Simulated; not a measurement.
# Cs2Cu4F6, PBE: a self-consistent calculation at fixed positions

Program: an electronic-structure code (development build), plane waves with its own PAW datasets. The cell is a known structure type with other elements put in, then strained and with its atoms displaced. It was generated, and needn't be a real material.

## Input

Lengths are in Å, energies in eV and positions fractional. Keys for the starting density, mixing and convergence are left out.

```yaml
crystal:
  lattice:
    - [3.958055, 5.134838, -0.069355]
    - [4.206025, -5.333073, 0.021309]
    - [0.028294, 0.042684, -5.066393]
  atoms:
    - { symbol: Cs, position: [0.667136, 0.344582, 0.74831] }
    - { symbol: Cs, position: [0.324628, 0.654902, 0.244072] }
    - { symbol: Cu, position: [0.813789, 0.82884, 0.045812] }
    - { symbol: Cu, position: [0.170178, 0.131422, 0.493171] }
    - { symbol: Cu, position: [0.19361, 0.180241, 0.007177] }
    - { symbol: Cu, position: [0.869454, 0.853715, 0.482773] }
    - { symbol: F, position: [0.135127, 0.887752, 0.763721] }
    - { symbol: F, position: [0.904525, 0.122241, 0.276609] }
    - { symbol: F, position: [0.585156, 0.811328, 0.718339] }
    - { symbol: F, position: [0.422651, 0.168276, 0.242] }
    - { symbol: F, position: [0.834489, 0.594735, 0.278873] }
    - { symbol: F, position: [0.157113, 0.378339, 0.736468] }
kpoints:
  mp_grid: { grid: [3, 3, 4], shift: [0.5, 0.0, 0.0] }
magnetization:
  spin_polarized: false
scf:
  occupations: { method: fermi_dirac }
  lower_state_search: "off"
hamiltonian:
  pseudopotentials: { kind: paw }
  xc: pbe
basis:
  ecutwfc: 420
```

## Result

- Free energy: -42692.3623 eV per cell, -3557.6969 eV per atom (its zero depends on the PAW datasets)
- Energy extrapolated to zero smearing: -42692.3355 eV per cell
- Valence electrons: 136
- k-points at the start of the run: 19
- Spin: not polarised

Electrons near each atom are the smooth valence density's integral over a sphere (radii in Å: Cs 1.40, Cu 1.40, F 0.96). The spheres may overlap, only waves up to 11 Å⁻¹ are summed, and the values aren't ionic charges.

| Atom | Electrons |
|---|---|
| Cs 1 | 6.70 |
| Cs 2 | 6.69 |
| Cu 3 | 18.38 |
| Cu 4 | 18.72 |
| Cu 5 | 18.64 |
| Cu 6 | 18.68 |
| F 7 | 6.64 |
| F 8 | 6.68 |
| F 9 | 6.64 |
| F 10 | 6.69 |
| F 11 | 6.68 |
| F 12 | 6.68 |

Long-wave Fourier components of the smooth valence density, as its integral over the cell times exp(-iG·r), in electrons:

| h k l | d, Å | Re | Im |
|---|---|---|---|
| 0 1 0 | 6.587 | 36.4 | -0.17 |
| 1 0 0 | 6.287 | 32.5 | -3.84 |
| 1 -1 0 | 5.229 | 66.1 | -6.07 |
| 0 0 1 | 5.066 | -3.68 | -8.14 |
| 1 1 0 | 4.078 | -29.5 | -1.64 |
| 0 1 -1 | 4.018 | -6.40 | 1.58 |
| 0 1 1 | 4.013 | -5.45 | -6.20 |
| 1 0 1 | 3.983 | 0.82 | -5.18 |
| 1 0 -1 | 3.907 | -16.3 | 3.27 |
| 1 -1 1 | 3.671 | -5.11 | -3.53 |
| 1 -1 -1 | 3.607 | 3.74 | 9.89 |
| 0 2 0 | 3.293 | -29.4 | 0.09 |
| 1 -2 0 | 3.263 | 39.1 | -3.96 |
| 1 1 1 | 3.196 | -3.34 | 4.94 |

This state isn't known to be the ground state.
